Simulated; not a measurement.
# PdK2Cl6, PBE: a self-consistent calculation at fixed positions

Program: an electronic-structure code (development build), plane waves with its own PAW datasets. The cell matches entry 1010888 of the Crystallography Open Database, at 1.015 times its volume per atom.

## Input

Lengths are in Å, energies in eV and positions fractional. Keys for the starting density, mixing and convergence are left out.

```yaml
crystal:
  lattice:
    - [0.0, 4.894639, 4.894639]
    - [4.894639, 0.0, 4.894639]
    - [4.894639, 4.894639, 0.0]
  atoms:
    - { symbol: Pd, position: [0.0, 0.0, 0.0] }
    - { symbol: K, position: [0.25, 0.25, 0.25] }
    - { symbol: K, position: [0.75, 0.75, 0.75] }
    - { symbol: Cl, position: [0.77, 0.23, 0.23] }
    - { symbol: Cl, position: [0.23, 0.77, 0.23] }
    - { symbol: Cl, position: [0.23, 0.77, 0.77] }
    - { symbol: Cl, position: [0.77, 0.23, 0.77] }
    - { symbol: Cl, position: [0.23, 0.23, 0.77] }
    - { symbol: Cl, position: [0.77, 0.77, 0.23] }
kpoints:
  mp_grid: { grid: [3, 3, 3], shift: [0.0, 0.0, 0.0] }
magnetization:
  spin_polarized: false
scf:
  occupations: { method: fermi_dirac }
  lower_state_search: "off"
hamiltonian:
  pseudopotentials: { kind: paw }
  xc: pbe
basis:
  ecutwfc: 420
```

## Result

- Free energy: -16535.5592 eV per cell, -1837.2844 eV per atom (its zero depends on the PAW datasets)
- Energy extrapolated to zero smearing: -16535.5591 eV per cell
- Valence electrons: 78
- k-points at the start of the run: 4
- Spin: not polarised

Electrons near each atom are the smooth valence density's integral over a sphere (radii in Å: Pd 1.40, K 1.40, Cl 1.28). The spheres may overlap, only waves up to 11 Å⁻¹ are summed, and the values aren't ionic charges.

| Atom | Electrons |
|---|---|
| Pd 1 | 17.85 |
| K 2 | 7.79 |
| K 3 | 7.79 |
| Cl 4 | 6.25 |
| Cl 5 | 6.25 |
| Cl 6 | 6.25 |
| Cl 7 | 6.25 |
| Cl 8 | 6.25 |
| Cl 9 | 6.25 |

Long-wave Fourier components of the smooth valence density, as its integral over the cell times exp(-iG·r), in electrons:

| h k l | d, Å | Re | Im |
|---|---|---|---|
| 0 0 1 | 5.652 | 19.9 | 0.00 |
| 0 1 0 | 5.652 | 19.9 | 0.00 |
| 1 0 0 | 5.652 | 19.9 | 0.00 |
| 1 1 1 | 5.652 | 19.9 | 0.00 |
| 0 1 1 | 4.895 | 12.2 | 0.00 |
| 1 0 1 | 4.895 | 12.2 | 0.00 |
| 1 1 0 | 4.895 | 12.2 | 0.00 |
| 1 2 1 | 3.461 | 15.9 | 0.00 |
| 2 1 1 | 3.461 | 15.9 | 0.00 |
| 0 1 -1 | 3.461 | 15.9 | 0.00 |
| 1 0 -1 | 3.461 | 15.9 | 0.00 |
| 1 1 2 | 3.461 | 15.9 | 0.00 |
| 1 -1 0 | 3.461 | 15.9 | 0.00 |
| 0 1 2 | 2.952 | 10.5 | 0.00 |

This state isn't known to be the ground state.
